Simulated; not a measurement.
# Hg2CuHf, PBE: a self-consistent calculation at fixed positions

Program: an electronic-structure code (development build), plane waves with its own PAW datasets. The cell is strained, with displaced atoms. It was generated, and needn't be a real material.

## Input

Lengths are in Å, energies in eV and positions fractional. Keys for the starting density, mixing and convergence are left out.

```yaml
crystal:
  lattice:
    - [-0.006377, 3.487547, 3.503791]
    - [3.485471, -0.007596, 3.50501]
    - [3.481808, 3.485102, -0.003933]
  atoms:
    - { symbol: Hg, position: [0.952733, 0.034796, 0.991627] }
    - { symbol: Hg, position: [0.80265, 0.787474, 0.762407] }
    - { symbol: Cu, position: [0.49157, 0.490793, 0.529309] }
    - { symbol: Hf, position: [0.204159, 0.282039, 0.261742] }
kpoints:
  mp_grid: { grid: [5, 5, 5], shift: [0.0, 0.0, 0.5] }
magnetization:
  spin_polarized: false
scf:
  occupations: { method: fermi_dirac }
  lower_state_search: "off"
hamiltonian:
  pseudopotentials: { kind: paw }
  xc: pbe
basis:
  ecutwfc: 420
```

## Result

- Free energy: -49972.1187 eV per cell, -12493.0297 eV per atom (its zero depends on the PAW datasets)
- Energy extrapolated to zero smearing: -49972.0899 eV per cell
- Valence electrons: 85
- k-points at the start of the run: 63
- Spin: not polarised

Electrons near each atom are the smooth valence density's integral over a sphere (radii in Å: Hg 1.40, Cu 1.40, Hf 1.40). The spheres may overlap, only waves up to 11 Å⁻¹ are summed, and the values aren't ionic charges.

| Atom | Electrons |
|---|---|
| Hg 1 | 18.74 |
| Hg 2 | 18.65 |
| Cu 3 | 18.31 |
| Hf 4 | 23.68 |

Long-wave Fourier components of the smooth valence density, as its integral over the cell times exp(-iG·r), in electrons:

| h k l | d, Å | Re | Im |
|---|---|---|---|
| 0 1 0 | 4.040 | -1.89 | -9.30 |
| 1 0 0 | 4.038 | 9.02 | -1.45 |
| 0 0 1 | 4.034 | -1.11 | -1.27 |
| 1 1 1 | 4.028 | -10.5 | 11.2 |
| 1 1 0 | 3.506 | -1.28 | 8.65 |
| 1 0 1 | 3.490 | -2.76 | 4.24 |
| 0 1 1 | 3.487 | -2.30 | 5.18 |
| 0 1 -1 | 2.475 | 47.7 | -3.12 |
| 1 0 -1 | 2.473 | 46.7 | 8.28 |
| 2 1 1 | 2.472 | 42.5 | -0.09 |
| 1 2 1 | 2.471 | 44.6 | -11.8 |
| 1 -1 0 | 2.470 | 45.5 | 11.0 |
| 1 1 2 | 2.463 | 45.3 | -9.15 |
| 1 2 0 | 2.113 | -7.93 | 3.87 |

This state isn't known to be the ground state.
